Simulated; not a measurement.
# Zr2Br2, a composed functional: a self-consistent calculation at fixed positions

Program: an electronic-structure code (development build), plane waves with its own PAW datasets. The cell is strained, with displaced atoms. It was generated, and needn't be a real material.

## Input

Lengths are in Å, energies in eV and positions fractional. Keys for the starting density, mixing and convergence are left out.

```yaml
crystal:
  lattice:
    - [3.4769, 0.021797, -0.049602]
    - [-1.719573, 3.005176, 0.030262]
    - [-1.864647, 1.011304, 9.305404]
  atoms:
    - { symbol: Zr, position: [0.196614, 0.737327, 0.625715] }
    - { symbol: Zr, position: [0.772255, 0.195165, 0.366921] }
    - { symbol: Br, position: [0.415493, 0.609784, 0.167525] }
    - { symbol: Br, position: [0.581933, 0.393384, 0.808325] }
kpoints:
  mp_grid: { grid: [4, 4, 1], shift: [0, 0, 0] }
magnetization:
  spin_polarized: false
scf:
  occupations: { method: fermi_dirac }
hamiltonian:
  pseudopotentials: { kind: paw }
  xc: { preset: r2scan0, exx: 0.244 }
basis:
  ecutwfc: 500
```

## Result

The hybrid ran on the mesh above. Its free energy and density were then corrected to a 6×6×2 mesh, by adding the change that an r2SCAN run showed between the two meshes.

- Free energy: -13977.8149 eV per cell, -3494.4537 eV per atom (its zero depends on the PAW datasets)
- Valence electrons: 38
- k-points at the start of the run: 10
- Spin: not polarised

Electrons near each atom are the smooth valence density's integral over a sphere (radii in Å: Zr 1.40, Br 1.40). The spheres may overlap, only waves up to 11 Å⁻¹ are summed, and the values aren't ionic charges.

| Atom | Electrons |
|---|---|
| Zr 1 | 10.02 |
| Zr 2 | 9.90 |
| Br 3 | 6.25 |
| Br 4 | 6.34 |

Long-wave Fourier components of the smooth valence density, as its integral over the cell times exp(-iG·r), in electrons:

| h k l | d, Å | Re | Im |
|---|---|---|---|
| 0 0 1 | 9.276 | -9.71 | 0.06 |
| 0 0 2 | 4.638 | -6.68 | -0.99 |
| 0 0 3 | 3.092 | 3.41 | -0.69 |
| 1 0 0 | 3.003 | -2.18 | 0.22 |
| 0 1 0 | 2.997 | -2.88 | 0.42 |
| 1 -1 -1 | 2.986 | 0.52 | -0.38 |
| 1 0 -1 | 2.973 | -9.51 | -0.77 |
| 0 1 1 | 2.950 | -7.69 | -2.11 |
| 1 -1 0 | 2.912 | -8.42 | 1.23 |
| 1 -1 -2 | 2.778 | -0.43 | -0.08 |
| 0 1 -1 | 2.763 | 2.06 | 1.60 |
| 1 0 1 | 2.753 | 1.67 | 0.36 |
| 1 0 -2 | 2.686 | 13.8 | -0.10 |
| 0 1 2 | 2.656 | 13.7 | 3.08 |

This state isn't known to be the ground state.
